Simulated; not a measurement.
# Cs2CoCl4, a composed functional: a self-consistent calculation at fixed positions

Program: an electronic-structure code (development build), plane waves with its own PAW datasets. The cell is a known structure type with other elements put in, at an estimated volume. It was generated, and needn't be a real material.

## Input

Lengths are in Å, energies in eV and positions fractional. Keys for the starting density, mixing and convergence are left out.

```yaml
crystal:
  lattice:
    - [0.0, 5.17747709, 0.0]
    - [5.17747709, 0.0, 0.0]
    - [2.58873855, 2.58873855, -8.30758634]
  atoms:
    - { symbol: Cs, position: [0.357, 0.357, 0.286] }
    - { symbol: Cs, position: [0.643, 0.643, 0.714] }
    - { symbol: Co, position: [0.0, 0.0, 0.0] }
    - { symbol: Cl, position: [0.149, 0.149, 0.702] }
    - { symbol: Cl, position: [0.851, 0.851, 0.298] }
    - { symbol: Cl, position: [0.5, 0.0, 0.0] }
    - { symbol: Cl, position: [0.0, 0.5, 0.0] }
kpoints:
  mp_grid: { grid: [4, 4, 2], shift: [0.5, 0.5, 0.5] }
magnetization:
  spin_polarized: false
scf:
  occupations: { method: fermi_dirac, width: 0.0913 }
  lower_state_search: "off"
hamiltonian:
  pseudopotentials: { kind: paw }
  xc: { exchange: r2scan, correlation: pbe }
basis:
  ecutwfc: 500
```

## Result

- Free energy: -20847.1535 eV per cell, -2978.1648 eV per atom (its zero depends on the PAW datasets)
- Energy extrapolated to zero smearing: -20847.1015 eV per cell
- Valence electrons: 63
- k-points at the start of the run: 10
- Spin: not polarised

Electrons near each atom are the smooth valence density's integral over a sphere (radii in Å: Cs 1.40, Co 1.39, Cl 1.28). The spheres may overlap, only waves up to 11 Å⁻¹ are summed, and the values aren't ionic charges.

| Atom | Electrons |
|---|---|
| Cs 1 | 6.70 |
| Cs 2 | 6.70 |
| Co 3 | 15.94 |
| Cl 4 | 6.23 |
| Cl 5 | 6.23 |
| Cl 6 | 6.23 |
| Cl 7 | 6.23 |

Long-wave Fourier components of the smooth valence density, as its integral over the cell times exp(-iG·r), in electrons:

| h k l | d, Å | Re | Im |
|---|---|---|---|
| 0 0 1 | 8.308 | 21.9 | 0.00 |
| 0 1 0 | 4.943 | 14.2 | 0.00 |
| 0 1 1 | 4.943 | 14.2 | 0.00 |
| 1 0 0 | 4.943 | 14.2 | 0.00 |
| 1 0 1 | 4.943 | 14.2 | 0.00 |
| 0 0 2 | 4.154 | 6.90 | 0.00 |
| 0 1 2 | 3.782 | 12.8 | 0.00 |
| 0 1 -1 | 3.782 | 12.8 | 0.00 |
| 1 0 2 | 3.782 | 12.8 | 0.00 |
| 1 0 -1 | 3.782 | 12.8 | 0.00 |
| 1 1 1 | 3.661 | 21.9 | 0.00 |
| 1 -1 0 | 3.661 | 21.9 | 0.00 |
| 1 1 0 | 3.350 | 0.80 | 0.00 |
| 1 -1 1 | 3.350 | 0.80 | 0.00 |

This state isn't known to be the ground state.
